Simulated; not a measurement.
# NbAu6Li2, PBE: a self-consistent calculation at fixed positions

Program: an electronic-structure code (development build), plane waves with its own PAW datasets. The cell is a known structure type with other elements put in, at an estimated volume. It was generated, and needn't be a real material.

## Input

Lengths are in Å, energies in eV and positions fractional. Keys for the starting density, mixing and convergence are left out.

```yaml
crystal:
  lattice:
    - [2.838192, 4.915892, 0.0]
    - [-2.838192, 4.915892, 0.0]
    - [0.0, 0.0, 5.280453]
  atoms:
    - { symbol: Nb, position: [0.0, 0.0, 0.0] }
    - { symbol: Au, position: [0.329, 0.671, 0.259] }
    - { symbol: Au, position: [0.0, 0.329, 0.259] }
    - { symbol: Au, position: [0.671, 0.0, 0.259] }
    - { symbol: Au, position: [0.0, 0.671, 0.741] }
    - { symbol: Au, position: [0.671, 0.329, 0.741] }
    - { symbol: Au, position: [0.329, 0.0, 0.741] }
    - { symbol: Li, position: [0.3333, 0.3334, 0.5] }
    - { symbol: Li, position: [0.6667, 0.6666, 0.5] }
kpoints:
  mp_grid: { grid: [4, 4, 4], shift: [0.0, 0.0, 0.0] }
magnetization:
  spin_polarized: false
scf:
  occupations: { method: fermi_dirac }
  lower_state_search: "off"
hamiltonian:
  pseudopotentials: { kind: paw }
  xc: pbe
basis:
  ecutwfc: 420
```

## Result

- Free energy: -83849.6474 eV per cell, -9316.6275 eV per atom (its zero depends on the PAW datasets)
- Energy extrapolated to zero smearing: -83849.5717 eV per cell
- Valence electrons: 133
- k-points at the start of the run: 24
- Spin: not polarised

Electrons near each atom are the smooth valence density's integral over a sphere (radii in Å: Nb 1.40, Au 1.40, Li 1.40). The spheres may overlap, only waves up to 11 Å⁻¹ are summed, and the values aren't ionic charges.

| Atom | Electrons |
|---|---|
| Nb 1 | 12.68 |
| Au 2 | 18.03 |
| Au 3 | 18.03 |
| Au 4 | 18.03 |
| Au 5 | 18.03 |
| Au 6 | 18.03 |
| Au 7 | 18.03 |
| Li 8 | 4.40 |
| Li 9 | 4.40 |

Long-wave Fourier components of the smooth valence density, as its integral over the cell times exp(-iG·r), in electrons:

| h k l | d, Å | Re | Im |
|---|---|---|---|
| 0 0 1 | 5.280 | -0.09 | 0.00 |
| 0 1 0 | 4.916 | 9.00 | 0.00 |
| 1 1 0 | 4.916 | 9.00 | 0.00 |
| 1 0 0 | 4.916 | 9.00 | 0.00 |
| 0 1 1 | 3.598 | 9.98 | 0.00 |
| 0 1 -1 | 3.598 | 9.98 | 0.00 |
| 1 1 1 | 3.598 | 9.98 | 0.00 |
| 1 1 -1 | 3.598 | 9.98 | 0.00 |
| 1 0 1 | 3.598 | 9.98 | 0.00 |
| 1 0 -1 | 3.598 | 9.98 | 0.00 |
| 1 2 0 | 2.838 | -23.2 | 0.00 |
| 1 -1 0 | 2.838 | -23.2 | 0.00 |
| 2 1 0 | 2.838 | -23.2 | 0.00 |
| 0 0 2 | 2.640 | -52.1 | 0.00 |

This state isn't known to be the ground state.
